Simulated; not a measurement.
# Bi4S4Br4, r2SCAN: a self-consistent calculation at fixed positions

Program: an electronic-structure code (development build), plane waves with its own PAW datasets. The cell is disordered. It was generated, and needn't be a real material.

## Input

Lengths are in Å, energies in eV and positions fractional. Keys for the starting density, mixing and convergence are left out.

```yaml
crystal:
  lattice:
    - [8.22572, -0.981107, -0.189694]
    - [0.186875, 7.107306, -0.516622]
    - [-1.294131, -0.775911, 5.461892]
  atoms:
    - { symbol: Bi, position: [0.441768, 0.304813, 0.538542] }
    - { symbol: Bi, position: [0.09531, 0.632051, 0.465379] }
    - { symbol: Bi, position: [0.688091, 0.688104, 0.947598] }
    - { symbol: Bi, position: [0.304384, 0.60002, 0.028385] }
    - { symbol: S, position: [0.571986, 0.940024, 0.342353] }
    - { symbol: S, position: [0.422077, 0.900565, 0.70796] }
    - { symbol: S, position: [0.754625, 0.255328, 0.084821] }
    - { symbol: S, position: [0.867016, 0.97765, 0.746239] }
    - { symbol: Br, position: [0.713528, 0.578631, 0.42867] }
    - { symbol: Br, position: [0.060099, 0.15098, 0.321718] }
    - { symbol: Br, position: [0.206645, 0.148305, 0.884802] }
    - { symbol: Br, position: [0.922376, 0.37463, 0.749243] }
kpoints:
  mp_grid: { grid: [3, 3, 4], shift: [0.5, 0.0, 0.0] }
magnetization:
  spin_polarized: false
scf:
  occupations: { method: fermi_dirac }
  lower_state_search: "off"
hamiltonian:
  pseudopotentials: { kind: paw }
  xc: r2scan
basis:
  ecutwfc: 500
```

## Result

- Free energy: -64433.2357 eV per cell, -5369.4363 eV per atom (its zero depends on the PAW datasets)
- Energy extrapolated to zero smearing: -64433.0873 eV per cell
- Valence electrons: 112
- k-points at the start of the run: 19
- Spin: not polarised

Electrons near each atom are the smooth valence density's integral over a sphere (radii in Å: Bi 1.40, S 1.32, Br 1.40). The spheres may overlap, only waves up to 11 Å⁻¹ are summed, and the values aren't ionic charges.

| Atom | Electrons |
|---|---|
| Bi 1 | 12.53 |
| Bi 2 | 12.59 |
| Bi 3 | 12.61 |
| Bi 4 | 12.65 |
| S 5 | 5.02 |
| S 6 | 5.03 |
| S 7 | 4.95 |
| S 8 | 4.96 |
| Br 9 | 6.13 |
| Br 10 | 6.01 |
| Br 11 | 6.01 |
| Br 12 | 6.07 |

Long-wave Fourier components of the smooth valence density, as its integral over the cell times exp(-iG·r), in electrons:

| h k l | d, Å | Re | Im |
|---|---|---|---|
| 1 0 0 | 7.971 | -5.29 | -2.82 |
| 0 1 0 | 6.890 | -16.9 | 6.38 |
| 1 -1 0 | 5.639 | 3.73 | 5.46 |
| 0 0 1 | 5.349 | -3.07 | 6.61 |
| 1 0 -1 | 5.093 | -1.76 | 6.85 |
| 1 1 0 | 4.870 | -4.58 | 2.28 |
| 0 1 -1 | 4.826 | -2.08 | 6.85 |
| 1 1 -1 | 4.389 | 3.40 | -12.4 |
| 1 0 1 | 3.990 | -5.11 | 3.85 |
| 2 0 0 | 3.986 | -5.44 | -2.72 |
| 1 -1 1 | 3.909 | 10.6 | 22.4 |
| 1 -1 -1 | 3.853 | 4.78 | 12.7 |
| 0 1 1 | 3.804 | 0.91 | 11.3 |
| 2 -1 0 | 3.693 | -5.05 | 13.3 |

This state isn't known to be the ground state.
